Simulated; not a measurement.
# EuO, PBE: a self-consistent calculation at fixed positions

Program: an electronic-structure code (development build), plane waves with its own PAW datasets. The cell is a known structure type with other elements put in, at an estimated volume. It was generated, and needn't be a real material.

## Input

Lengths are in Å, energies in eV and positions fractional. Keys for the starting density, mixing and convergence are left out.

```yaml
crystal:
  lattice:
    - [0.0, 2.780861, 2.780861]
    - [2.780861, 0.0, 2.780861]
    - [2.780861, 2.780861, 0.0]
  atoms:
    - { symbol: Eu, position: [0.0, 0.0, 0.0] }
    - { symbol: O, position: [0.5, 0.5, 0.5] }
kpoints:
  mp_grid: { grid: [6, 6, 6], shift: [0.0, 0.0, 0.0] }
magnetization:
  spin_polarized: false
scf:
  occupations: { method: fermi_dirac }
  lower_state_search: "off"
hamiltonian:
  pseudopotentials: { kind: paw }
  xc: pbe
basis:
  ecutwfc: 420
```

## Result

- Free energy: -9329.5317 eV per cell, -4664.7659 eV per atom (its zero depends on the PAW datasets)
- Energy extrapolated to zero smearing: -9329.0945 eV per cell
- Valence electrons: 23
- k-points at the start of the run: 16
- Spin: not polarised

Electrons near each atom are the smooth valence density's integral over a sphere (radii in Å: Eu 1.40, O 0.95). The spheres may overlap, only waves up to 11 Å⁻¹ are summed, and the values aren't ionic charges.

| Atom | Electrons |
|---|---|
| Eu 1 | 14.66 |
| O 2 | 5.48 |

Long-wave Fourier components of the smooth valence density, as its integral over the cell times exp(-iG·r), in electrons:

| h k l | d, Å | Re | Im |
|---|---|---|---|
| 0 0 1 | 3.211 | 5.52 | 0.00 |
| 0 1 0 | 3.211 | 5.52 | 0.00 |
| 1 0 0 | 3.211 | 5.52 | 0.00 |
| 1 1 1 | 3.211 | 5.52 | 0.00 |
| 0 1 1 | 2.781 | 13.3 | 0.00 |
| 1 0 1 | 2.781 | 13.3 | 0.00 |
| 1 1 0 | 2.781 | 13.3 | 0.00 |
| 1 2 1 | 1.966 | 8.67 | 0.00 |
| 2 1 1 | 1.966 | 8.67 | 0.00 |
| 0 1 -1 | 1.966 | 8.67 | 0.00 |
| 1 0 -1 | 1.966 | 8.67 | 0.00 |
| 1 1 2 | 1.966 | 8.67 | 0.00 |
| 1 -1 0 | 1.966 | 8.67 | 0.00 |
| 1 1 -1 | 1.677 | 2.13 | 0.00 |

This state isn't known to be the ground state.
